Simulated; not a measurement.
# TmCl2, PBE +U: a self-consistent calculation at fixed positions

Program: an electronic-structure code (development build), plane waves with its own PAW datasets. The cell is a known structure type with other elements put in, at an estimated volume. It was generated, and needn't be a real material.

## Input

Lengths are in Å, energies in eV and positions fractional. Keys for the starting density, mixing and convergence are left out.

```yaml
crystal:
  lattice:
    - [0.0, 3.23135104, 3.23135104]
    - [3.23135104, 0.0, 3.23135104]
    - [3.23135104, 3.23135104, 0.0]
  atoms:
    - { symbol: Tm, position: [0.0, 0.0, 0.0], spin: 1.0 }
    - { symbol: Cl, position: [0.25, 0.25, 0.25] }
    - { symbol: Cl, position: [0.75, 0.75, 0.75] }
kpoints:
  mp_grid: { grid: [5, 5, 5], shift: [0.0, 0.0, 0.0] }
magnetization:
  spin_polarized: true
scf:
  occupations: { method: fermi_dirac, width: 0.0476 }
hamiltonian:
  pseudopotentials: { kind: paw }
  xc: pbe
  hubbard:
    projectors: all-electron-ortho-atomic
    sites: [{ species: Tm, l: f, u_eff: 6.65 }]
basis:
  ecutwfc: 420
```

## Result

- Free energy: -15076.7823 eV per cell, -5025.5941 eV per atom (its zero depends on the PAW datasets)
- Energy extrapolated to zero smearing: -15076.7823 eV per cell
- Valence electrons: 37
- k-points at the start of the run: 10
- Spin: collinear
- Total spin moment of the cell: about 1.0 μB

Electrons near each atom are the smooth valence density's integral over a sphere (radii in Å: Tm 1.40, Cl 1.28). The spheres may overlap, only waves up to 11 Å⁻¹ are summed, and the values aren't ionic charges. The spin moments are the program's own, from other spheres that don't overlap.

| Atom | Electrons | Spin moment, μB |
|---|---|---|
| Tm 1 | 20.91 | 1.00 |
| Cl 2 | 6.33 | 0.00 |
| Cl 3 | 6.33 | 0.00 |

Eigenvalues of the Hubbard occupation matrices (spin up; spin down):

- Tm 1 4f: 1.00 1.00 1.00 1.00 1.00 1.00 1.00; 0.01 1.00 1.00 1.00 1.00 1.00 1.00

Long-wave Fourier components of the smooth valence density, as the integral over the cell of the density times exp(-iG·r), in electrons:

| h k l | d, Å | Re | Im |
|---|---|---|---|
| 0 1 0 | 3.731 | 17.7 | 0.00 |
| 1 0 0 | 3.731 | 17.7 | 0.00 |
| 1 1 1 | 3.731 | 17.7 | 0.00 |
| 0 0 1 | 3.731 | 17.7 | 0.00 |
| 0 1 1 | 3.231 | 8.71 | 0.00 |
| 1 0 1 | 3.231 | 8.71 | 0.00 |
| 1 1 0 | 3.231 | 8.71 | 0.00 |
| 1 1 2 | 2.285 | 17.5 | 0.00 |
| 1 2 1 | 2.285 | 17.5 | 0.00 |
| 1 -1 0 | 2.285 | 17.5 | 0.00 |
| 2 1 1 | 2.285 | 17.5 | 0.00 |
| 0 1 -1 | 2.285 | 17.5 | 0.00 |
| 1 0 -1 | 2.285 | 17.5 | 0.00 |
| 0 1 2 | 1.949 | 11.5 | 0.00 |

This state isn't known to be the ground state. An open f shell has many self-consistent states, and a run often ends in a higher one.
